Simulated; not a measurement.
# Pt4As8, PBE: a self-consistent calculation at fixed positions

Program: an electronic-structure code (development build), plane waves with its own PAW datasets. The cell is disordered. It was generated, and needn't be a real material.

## Input

Lengths are in Å, energies in eV and positions fractional. Keys for the starting density, mixing and convergence are left out.

```yaml
crystal:
  lattice:
    - [5.78234, 0.688716, 0.111802]
    - [-0.643418, 7.120168, 0.129953]
    - [-0.591795, -0.38793, 5.641375]
  atoms:
    - { symbol: Pt, position: [0.212159, 0.999056, 0.389619] }
    - { symbol: Pt, position: [0.480157, 0.655232, 0.427904] }
    - { symbol: Pt, position: [0.788652, 0.376883, 0.093334] }
    - { symbol: Pt, position: [0.51769, 0.282624, 0.596951] }
    - { symbol: As, position: [0.13256, 0.895991, 0.916795] }
    - { symbol: As, position: [0.948138, 0.681587, 0.371372] }
    - { symbol: As, position: [0.571606, 0.712342, 0.971843] }
    - { symbol: As, position: [0.726008, 0.935901, 0.671169] }
    - { symbol: As, position: [0.716622, 0.015609, 0.219598] }
    - { symbol: As, position: [0.203384, 0.546865, 0.763815] }
    - { symbol: As, position: [0.263369, 0.318068, 0.138445] }
    - { symbol: As, position: [0.988952, 0.229311, 0.701412] }
kpoints:
  mp_grid: { grid: [3, 3, 3], shift: [0.5, 0.0, 0.5] }
magnetization:
  spin_polarized: false
scf:
  occupations: { method: fermi_dirac }
  lower_state_search: "off"
hamiltonian:
  pseudopotentials: { kind: paw }
  xc: pbe
basis:
  ecutwfc: 420
```

## Result

- Free energy: -88937.8290 eV per cell, -7411.4857 eV per atom (its zero depends on the PAW datasets)
- Energy extrapolated to zero smearing: -88937.7171 eV per cell
- Valence electrons: 192
- k-points at the start of the run: 14
- Spin: not polarised

Electrons near each atom are the smooth valence density's integral over a sphere (radii in Å: Pt 1.40, As 1.40). The spheres may overlap, only waves up to 11 Å⁻¹ are summed, and the values aren't ionic charges.

| Atom | Electrons |
|---|---|
| Pt 1 | 16.81 |
| Pt 2 | 16.83 |
| Pt 3 | 16.75 |
| Pt 4 | 16.76 |
| As 5 | 13.84 |
| As 6 | 13.81 |
| As 7 | 13.95 |
| As 8 | 14.04 |
| As 9 | 13.82 |
| As 10 | 14.00 |
| As 11 | 13.74 |
| As 12 | 13.92 |

Long-wave Fourier components of the smooth valence density, as its integral over the cell times exp(-iG·r), in electrons:

| h k l | d, Å | Re | Im |
|---|---|---|---|
| 0 1 0 | 7.142 | 3.34 | 2.29 |
| 1 0 0 | 5.798 | -2.93 | 1.05 |
| 0 0 1 | 5.657 | -8.48 | -2.76 |
| 1 1 0 | 4.558 | 9.54 | 0.23 |
| 0 1 -1 | 4.519 | -12.6 | -0.85 |
| 1 -1 0 | 4.447 | 11.2 | 12.2 |
| 0 1 1 | 4.355 | -4.45 | -4.60 |
| 1 0 -1 | 4.247 | 2.82 | -0.31 |
| 1 0 1 | 3.876 | 14.1 | 8.31 |
| 1 1 -1 | 3.728 | 10.6 | -23.1 |
| 1 -1 -1 | 3.578 | 14.6 | 10.2 |
| 0 2 0 | 3.571 | -7.69 | 8.48 |
| 1 -1 1 | 3.420 | -23.1 | 4.25 |
| 1 1 1 | 3.393 | -9.08 | -4.12 |

This state isn't known to be the ground state.
